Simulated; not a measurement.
# Pt2Sn2Hf2, PBEsol: a self-consistent calculation at fixed positions

Program: an electronic-structure code (development build), plane waves with its own PAW datasets. The cell is strained, with displaced atoms. It was generated, and needn't be a real material.

## Input

Lengths are in Å, energies in eV and positions fractional. Keys for the starting density, mixing and convergence are left out.

```yaml
crystal:
  lattice:
    - [-3.287493, 0.115199, 3.211846]
    - [3.231168, -0.12896, 3.15552]
    - [-0.244159, 6.293742, -0.013761]
  atoms:
    - { symbol: Pt, position: [0.004716, 0.977768, 0.498384] }
    - { symbol: Pt, position: [0.535087, 0.498134, 0.034386] }
    - { symbol: Sn, position: [0.032737, 0.96848, 0.031878] }
    - { symbol: Sn, position: [0.500138, 0.476704, 0.525779] }
    - { symbol: Hf, position: [0.006828, 0.5166, 0.288054] }
    - { symbol: Hf, position: [0.516933, 0.959074, 0.762047] }
kpoints:
  mp_grid: { grid: [4, 4, 3], shift: [0.5, 0.5, 0.0] }
magnetization:
  spin_polarized: false
scf:
  occupations: { method: fermi_dirac }
  lower_state_search: "off"
hamiltonian:
  pseudopotentials: { kind: paw }
  xc: pbesol
basis:
  ecutwfc: 420
```

## Result

- Free energy: -67863.8396 eV per cell, -11310.6399 eV per atom (its zero depends on the PAW datasets)
- Energy extrapolated to zero smearing: -67863.7744 eV per cell
- Valence electrons: 116
- k-points at the start of the run: 24
- Spin: not polarised

Electrons near each atom are the smooth valence density's integral over a sphere (radii in Å: Pt 1.40, Sn 1.40, Hf 1.40). The spheres may overlap, only waves up to 11 Å⁻¹ are summed, and the values aren't ionic charges.

| Atom | Electrons |
|---|---|
| Pt 1 | 17.12 |
| Pt 2 | 16.94 |
| Sn 3 | 12.45 |
| Sn 4 | 12.55 |
| Hf 5 | 24.38 |
| Hf 6 | 24.15 |

Long-wave Fourier components of the smooth valence density, as the integral over the cell of the density times exp(-iG·r), in electrons:

| h k l | d, Å | Re | Im |
|---|---|---|---|
| 0 0 1 | 6.280 | -4.21 | -3.46 |
| 1 0 0 | 4.590 | 0.22 | 1.89 |
| 0 1 0 | 4.510 | -0.86 | 10.0 |
| 1 0 1 | 3.797 | -15.3 | -38.2 |
| 0 1 -1 | 3.765 | 1.76 | -36.1 |
| 1 0 -1 | 3.621 | -9.69 | 40.3 |
| 0 1 1 | 3.569 | -2.92 | 37.4 |
| 1 -1 0 | 3.252 | 4.03 | -3.98 |
| 1 1 0 | 3.183 | 3.82 | 0.00 |
| 0 0 2 | 3.140 | 3.79 | 0.47 |
| 1 -1 1 | 2.982 | -6.32 | -3.70 |
| 1 1 -1 | 2.845 | -2.01 | -2.25 |
| 1 1 1 | 2.833 | 6.59 | -8.12 |
| 1 -1 -1 | 2.802 | 9.63 | 0.00 |

This state isn't known to be the ground state.
